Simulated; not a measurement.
# Cu2Cr4S8, a composed functional +U: a self-consistent calculation at fixed positions

Program: an electronic-structure code (development build), plane waves with its own PAW datasets. The cell matches entry 9012141 of the Crystallography Open Database, at 1.028 times its volume per atom.

## Input

Lengths are in Å, energies in eV and positions fractional. Keys for the starting density, mixing and convergence are left out.

```yaml
crystal:
  lattice:
    - [0.0, 4.95120778, 4.95120778]
    - [4.95120778, 0.0, 4.95120778]
    - [4.95120778, 4.95120778, 0.0]
  atoms:
    - { symbol: Cu, position: [0.0, 0.0, 0.0] }
    - { symbol: Cu, position: [0.25, 0.25, 0.25] }
    - { symbol: Cr, position: [0.625, 0.625, 0.625] }
    - { symbol: Cr, position: [0.125, 0.625, 0.625] }
    - { symbol: Cr, position: [0.625, 0.625, 0.125] }
    - { symbol: Cr, position: [0.625, 0.125, 0.625] }
    - { symbol: S, position: [0.383, 0.383, 0.383] }
    - { symbol: S, position: [0.399, 0.867, 0.867] }
    - { symbol: S, position: [0.383, 0.383, 0.851] }
    - { symbol: S, position: [0.867, 0.399, 0.867] }
    - { symbol: S, position: [0.851, 0.383, 0.383] }
    - { symbol: S, position: [0.867, 0.867, 0.867] }
    - { symbol: S, position: [0.383, 0.851, 0.383] }
    - { symbol: S, position: [0.867, 0.867, 0.399] }
kpoints:
  mp_grid: { grid: [3, 3, 3], shift: [0.0, 0.0, 0.0] }
magnetization:
  spin_polarized: false
scf:
  occupations: { method: cold, width: 0.0972 }
  lower_state_search: "off"
hamiltonian:
  pseudopotentials: { kind: paw }
  xc: { exchange: pbe, correlation: lda }
  hubbard:
    projectors: all-electron-ortho-atomic
    sites:
      - { species: Cr, l: d, u_eff: 6.05 }
      - { species: Cu, l: d, u_eff: 4.56 }
basis:
  ecutwfc: 420
```

## Result

- Free energy: -34258.5065 eV per cell, -2447.0362 eV per atom (its zero depends on the PAW datasets)
- Energy extrapolated to zero smearing: -34258.5044 eV per cell
- Valence electrons: 142
- k-points at the start of the run: 4
- Spin: not polarised

Electrons near each atom are the smooth valence density's integral over a sphere (radii in Å: Cu 1.40, Cr 1.40, S 1.32). The spheres may overlap, only waves up to 11 Å⁻¹ are summed, and the values aren't ionic charges.

| Atom | Electrons |
|---|---|
| Cu 1 | 18.89 |
| Cu 2 | 18.89 |
| Cr 3 | 13.45 |
| Cr 4 | 13.45 |
| Cr 5 | 13.45 |
| Cr 6 | 13.45 |
| S 7 | 5.49 |
| S 8 | 5.49 |
| S 9 | 5.49 |
| S 10 | 5.49 |
| S 11 | 5.49 |
| S 12 | 5.49 |
| S 13 | 5.49 |
| S 14 | 5.49 |

Eigenvalues of the Hubbard occupation matrices (for one spin):

- Cu 1 3d: 0.98 0.98 0.98 0.99 0.99
- Cu 2 3d: 0.98 0.98 0.98 0.99 0.99
- Cr 3 3d: 0.13 0.13 0.57 0.57 0.98
- Cr 4 3d: 0.13 0.13 0.57 0.57 0.98
- Cr 5 3d: 0.13 0.13 0.57 0.57 0.98
- Cr 6 3d: 0.13 0.13 0.57 0.57 0.98

Long-wave Fourier components of the smooth valence density, as its integral over the cell times exp(-iG·r), in electrons:

| h k l | d, Å | Re | Im |
|---|---|---|---|
| 0 0 1 | 5.717 | -1.85 | 1.85 |
| 0 1 0 | 5.717 | -1.85 | 1.85 |
| 1 0 0 | 5.717 | -1.85 | 1.85 |
| 1 1 1 | 5.717 | -1.85 | -1.85 |
| 0 1 -1 | 3.501 | 31.5 | 0.00 |
| 1 0 -1 | 3.501 | 31.5 | 0.00 |
| 1 1 2 | 3.501 | 31.5 | 0.00 |
| 1 2 1 | 3.501 | 31.5 | 0.00 |
| 1 -1 0 | 3.501 | 31.5 | 0.00 |
| 2 1 1 | 3.501 | 31.5 | 0.00 |
| 0 1 2 | 2.986 | 27.3 | 27.3 |
| 0 2 1 | 2.986 | 27.3 | 27.3 |
| 1 0 2 | 2.986 | 27.3 | 27.3 |
| 1 1 -1 | 2.986 | 27.3 | -27.3 |

A later search on this cell and these settings reached a lower state, so the state above isn't the ground state.
